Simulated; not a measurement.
# V3, a composed functional: a self-consistent calculation at fixed positions

Program: an electronic-structure code (development build), plane waves with its own PAW datasets. The cell is a crystal's, with a point defect. It was generated, and needn't be a real material.

## Input

Lengths are in Å, energies in eV and positions fractional. Keys for the starting density, mixing and convergence are left out.

```yaml
crystal:
  lattice:
    - [-1.497272, 1.463825, 4.587646]
    - [3.014843, 0.046923, 3.049556]
    - [0.036264, 2.931937, 0.010659]
  atoms:
    - { symbol: V, position: [0.006945, 0.016766, 0.968329] }
    - { symbol: V, position: [0.493166, 0.253669, 0.706841] }
    - { symbol: V, position: [0.485098, 0.75634, 0.261898] }
kpoints:
  mp_grid: { grid: [4, 5, 6], shift: [0.5, 0.5, 0.5] }
magnetization:
  spin_polarized: false
scf:
  occupations: { method: methfessel_paxton, width: 0.0517 }
  lower_state_search: "off"
hamiltonian:
  pseudopotentials: { kind: paw }
  xc: { exchange: rpw86, correlation: none }
basis:
  ecutwfc: 420
```

## Result

- Free energy: -8718.1602 eV per cell, -2906.0534 eV per atom (its zero depends on the PAW datasets)
- Energy extrapolated to zero smearing: -8718.1603 eV per cell
- Valence electrons: 39
- k-points at the start of the run: 60
- Spin: not polarised

Electrons near each atom are the smooth valence density's integral over a sphere (radii in Å: V 1.40). The spheres may overlap, only waves up to 11 Å⁻¹ are summed, and the values aren't ionic charges.

| Atom | Electrons |
|---|---|
| V 1 | 12.12 |
| V 2 | 12.27 |
| V 3 | 12.34 |

Long-wave Fourier components of the smooth valence density, as its integral over the cell times exp(-iG·r), in electrons:

| h k l | d, Å | Re | Im |
|---|---|---|---|
| 1 0 0 | 4.299 | -10.3 | -1.87 |
| 1 1 0 | 3.855 | 10.0 | -1.44 |
| 0 1 0 | 3.819 | 9.85 | -1.01 |
| 0 0 1 | 2.785 | 4.88 | 1.27 |
| 1 0 1 | 2.764 | 9.86 | 1.58 |
| 1 1 1 | 2.445 | -6.67 | -1.51 |
| 2 1 0 | 2.396 | 5.99 | -1.38 |
| 0 1 -1 | 2.395 | -6.80 | -0.33 |
| 1 -1 0 | 2.370 | 6.17 | 0.32 |
| 2 0 0 | 2.150 | 18.4 | 1.16 |
| 1 2 0 | 2.144 | 18.3 | -1.53 |
| 0 1 1 | 2.129 | 18.1 | 1.36 |
| 2 1 1 | 2.122 | 18.0 | 2.48 |
| 1 1 -1 | 2.107 | 17.5 | -2.78 |

This state isn't known to be the ground state.
